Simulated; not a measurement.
# Ir2Nb2, PBE: a self-consistent calculation at fixed positions

Program: an electronic-structure code (development build), plane waves with its own PAW datasets. The cell is strained, with displaced atoms. It was generated, and needn't be a real material.

## Input

Lengths are in Å, energies in eV and positions fractional. Keys for the starting density, mixing and convergence are left out.

```yaml
crystal:
  lattice:
    - [3.995277, -0.117807, -0.120496]
    - [-0.117807, 4.127188, 0.08525]
    - [-0.115589, 0.081779, 4.049561]
  atoms:
    - { symbol: Ir, position: [0.977244, 0.93695, 0.029087] }
    - { symbol: Nb, position: [0.019879, 0.453779, 0.444846] }
    - { symbol: Nb, position: [0.456301, 0.957769, 0.539068] }
    - { symbol: Ir, position: [0.469892, 0.430368, 0.999137] }
kpoints:
  mp_grid: { grid: [5, 5, 5], shift: [0.0, 0.5, 0.0] }
magnetization:
  spin_polarized: false
scf:
  occupations: { method: fermi_dirac, width: 0.0168 }
  lower_state_search: "off"
hamiltonian:
  pseudopotentials: { kind: paw }
  xc: pbe
basis:
  ecutwfc: 420
```

## Result

- Free energy: -32976.5141 eV per cell, -8244.1285 eV per atom (its zero depends on the PAW datasets)
- Energy extrapolated to zero smearing: -32976.5127 eV per cell
- Valence electrons: 60
- k-points at the start of the run: 63
- Spin: not polarised

Electrons near each atom are the smooth valence density's integral over a sphere (radii in Å: Ir 1.40, Nb 1.40). The spheres may overlap, only waves up to 11 Å⁻¹ are summed, and the values aren't ionic charges.

| Atom | Electrons |
|---|---|
| Ir 1 | 16.10 |
| Nb 2 | 11.58 |
| Nb 3 | 11.48 |
| Ir 4 | 16.09 |

Long-wave Fourier components of the smooth valence density, as its integral over the cell times exp(-iG·r), in electrons:

| h k l | d, Å | Re | Im |
|---|---|---|---|
| 0 1 0 | 4.120 | 0.26 | -0.70 |
| 0 0 1 | 4.042 | 7.89 | -3.09 |
| 1 0 0 | 3.986 | 0.36 | -4.09 |
| 1 -1 0 | 2.949 | 6.24 | -2.25 |
| 0 1 1 | 2.942 | -0.58 | 1.73 |
| 1 0 -1 | 2.922 | -0.50 | 7.69 |
| 0 1 -1 | 2.832 | 0.14 | -2.28 |
| 1 1 0 | 2.787 | 3.94 | 5.96 |
| 1 0 1 | 2.760 | 0.32 | -3.34 |
| 1 -1 -1 | 2.465 | 24.4 | -4.84 |
| 1 1 -1 | 2.310 | 19.2 | 11.4 |
| 1 -1 1 | 2.307 | 22.8 | -6.18 |
| 1 1 1 | 2.280 | 20.7 | 10.2 |
| 0 2 0 | 2.060 | 14.6 | 12.9 |

This state isn't known to be the ground state.
